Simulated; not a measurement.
# Pb4V12, a composed functional: a self-consistent calculation at fixed positions

Program: an electronic-structure code (development build), plane waves with its own PAW datasets. The cell is a slab in vacuum. It was generated, and needn't be a real material.

## Input

Lengths are in Å, energies in eV and positions fractional. Keys for the starting density, mixing and convergence are left out.

```yaml
crystal:
  lattice:
    - [5.10195, 0.0, 0.0]
    - [0.037097, 5.062139, 0.0]
    - [0.0, 0.0, 25.78283206]
  atoms:
    - { symbol: Pb, position: [0.971501, 0.002513, 0.43397111] }
    - { symbol: Pb, position: [0.017338, 0.982905, 0.62965106] }
    - { symbol: Pb, position: [0.510633, 0.503409, 0.33810628] }
    - { symbol: Pb, position: [0.52178, 0.491741, 0.52730832] }
    - { symbol: V, position: [0.514935, 0.265328, 0.42881106] }
    - { symbol: V, position: [0.506526, 0.267962, 0.62012316] }
    - { symbol: V, position: [0.003327, 0.463636, 0.37803827] }
    - { symbol: V, position: [0.988176, 0.466856, 0.57797136] }
    - { symbol: V, position: [0.488807, 0.765584, 0.4252709] }
    - { symbol: V, position: [0.511063, 0.724282, 0.62342484] }
    - { symbol: V, position: [0.022159, 0.528337, 0.48031334] }
    - { symbol: V, position: [0.020188, 0.486238, 0.67032326] }
    - { symbol: V, position: [0.768758, 0.975843, 0.33368644] }
    - { symbol: V, position: [0.766955, 0.978993, 0.5337004] }
    - { symbol: V, position: [0.273836, 0.95315, 0.32967674] }
    - { symbol: V, position: [0.290782, 0.013935, 0.52513883] }
kpoints:
  mp_grid: { grid: [4, 4, 1], shift: [0.0, 0.5, 0.0] }
magnetization:
  spin_polarized: false
scf:
  occupations: { method: cold, width: 0.2586 }
  lower_state_search: "off"
hamiltonian:
  pseudopotentials: { kind: paw }
  xc:
    exchange: { pbe: { weight: 1.0, kappa: 0.983, mu: 0.1308 } }
    correlation: pbesol
efield:
  axis: 3
  dipole_correction: true
basis:
  ecutwfc: 420
```

## Result

- Free energy: -81729.2728 eV per cell, -5108.0796 eV per atom (its zero depends on the PAW datasets)
- Energy extrapolated to zero smearing: -81729.2835 eV per cell
- Valence electrons: 212
- k-points at the start of the run: 8
- Spin: not polarised

Electrons near each atom are the smooth valence density's integral over a sphere (radii in Å: Pb 1.40, V 1.40). The spheres may overlap, only waves up to 11 Å⁻¹ are summed, and the values aren't ionic charges.

| Atom | Electrons |
|---|---|
| Pb 1 | 12.44 |
| Pb 2 | 12.36 |
| Pb 3 | 12.45 |
| Pb 4 | 12.51 |
| V 5 | 12.27 |
| V 6 | 12.22 |
| V 7 | 12.05 |
| V 8 | 12.30 |
| V 9 | 12.27 |
| V 10 | 12.17 |
| V 11 | 12.18 |
| V 12 | 11.98 |
| V 13 | 12.08 |
| V 14 | 12.26 |
| V 15 | 12.07 |
| V 16 | 12.20 |

Long-wave Fourier components of the smooth valence density, as the integral over the cell of the density times exp(-iG·r), in electrons:

| h k l | d, Å | Re | Im |
|---|---|---|---|
| 0 0 1 | 25.783 | -163 | -9.36 |
| 0 0 2 | 12.891 | 54.8 | 5.87 |
| 0 0 3 | 8.594 | 30.1 | 6.94 |
| 0 0 4 | 6.446 | -44.6 | -13.3 |
| 0 0 5 | 5.157 | 8.86 | 4.41 |
| 1 0 0 | 5.102 | -2.40 | 2.53 |
| 0 1 0 | 5.062 | -3.15 | 2.14 |
| 1 0 1 | 5.005 | 3.72 | 8.44 |
| 1 0 -1 | 5.005 | 1.68 | -13.9 |
| 0 1 1 | 4.967 | 6.33 | -11.5 |
| 0 1 -1 | 4.967 | -1.46 | 10.7 |
| 1 0 2 | 4.744 | -3.48 | -6.15 |
| 1 0 -2 | 4.744 | -2.05 | 11.3 |
| 0 1 2 | 4.712 | -4.25 | 6.39 |

This state isn't known to be the ground state.
